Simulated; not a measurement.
# CoNbSnAlAg2Sc, r2SCAN: a self-consistent calculation at fixed positions

Program: an electronic-structure code (development build), plane waves with its own PAW datasets. The cell is a stack of two films. It was generated, and needn't be a real material.

## Input

Lengths are in Å, energies in eV and positions fractional. Keys for the starting density, mixing and convergence are left out.

```yaml
crystal:
  lattice:
    - [4.472506, 0.000316, 0.011687]
    - [2.236526, 3.889523, 0.023545]
    - [0.021441, 0.037498, 8.195877]
  atoms:
    - { symbol: Co, position: [0.736252, 0.591813, 0.145419] }
    - { symbol: Nb, position: [0.411288, 0.24578, 0.330644] }
    - { symbol: Sn, position: [0.406109, 0.246907, 0.047928] }
    - { symbol: Al, position: [0.960325, 0.822203, 0.882604] }
    - { symbol: Ag, position: [0.954399, 0.831979, 0.499897] }
    - { symbol: Ag, position: [0.621972, 0.49874, 0.751235] }
    - { symbol: Sc, position: [0.28505, 0.157092, 0.631333] }
kpoints:
  mp_grid: { grid: [5, 5, 3], shift: [0.5, 0.5, 0.0] }
magnetization:
  spin_polarized: false
scf:
  occupations: { method: fermi_dirac }
  lower_state_search: "off"
hamiltonian:
  pseudopotentials: { kind: paw }
  xc: r2scan
basis:
  ecutwfc: 500
```

## Result

- Free energy: -33616.9671 eV per cell, -4802.4239 eV per atom (its zero depends on the PAW datasets)
- Energy extrapolated to zero smearing: -33616.8605 eV per cell
- Valence electrons: 96
- k-points at the start of the run: 38
- Spin: not polarised

Electrons near each atom are the smooth valence density's integral over a sphere (radii in Å: Co 1.39, Nb 1.40, Sn 1.40, Al 1.40, Ag 1.40, Sc 1.40). The spheres may overlap, only waves up to 11 Å⁻¹ are summed, and the values aren't ionic charges.

| Atom | Electrons |
|---|---|
| Co 1 | 16.37 |
| Nb 2 | 11.46 |
| Sn 3 | 12.69 |
| Al 4 | 2.02 |
| Ag 5 | 18.24 |
| Ag 6 | 18.21 |
| Sc 7 | 9.68 |

Long-wave Fourier components of the smooth valence density, as its integral over the cell times exp(-iG·r), in electrons:

| h k l | d, Å | Re | Im |
|---|---|---|---|
| 0 0 1 | 8.195 | -6.30 | -0.17 |
| 0 0 2 | 4.098 | -0.53 | -18.5 |
| 0 1 0 | 3.889 | -14.2 | -3.41 |
| 1 1 0 | 3.877 | -9.92 | 5.35 |
| 1 0 0 | 3.877 | -13.8 | 11.3 |
| 0 1 1 | 3.526 | -16.1 | -10.2 |
| 1 1 1 | 3.517 | 4.15 | 1.25 |
| 1 0 -1 | 3.505 | -17.4 | 7.96 |
| 1 0 1 | 3.505 | -15.8 | 4.73 |
| 0 1 -1 | 3.501 | -16.4 | -5.91 |
| 1 1 -1 | 3.493 | -14.7 | -30.4 |
| 0 1 2 | 2.834 | 22.4 | 12.9 |
| 1 1 2 | 2.829 | -19.6 | 36.3 |
| 1 0 -2 | 2.816 | 12.0 | -11.0 |

This state isn't known to be the ground state.
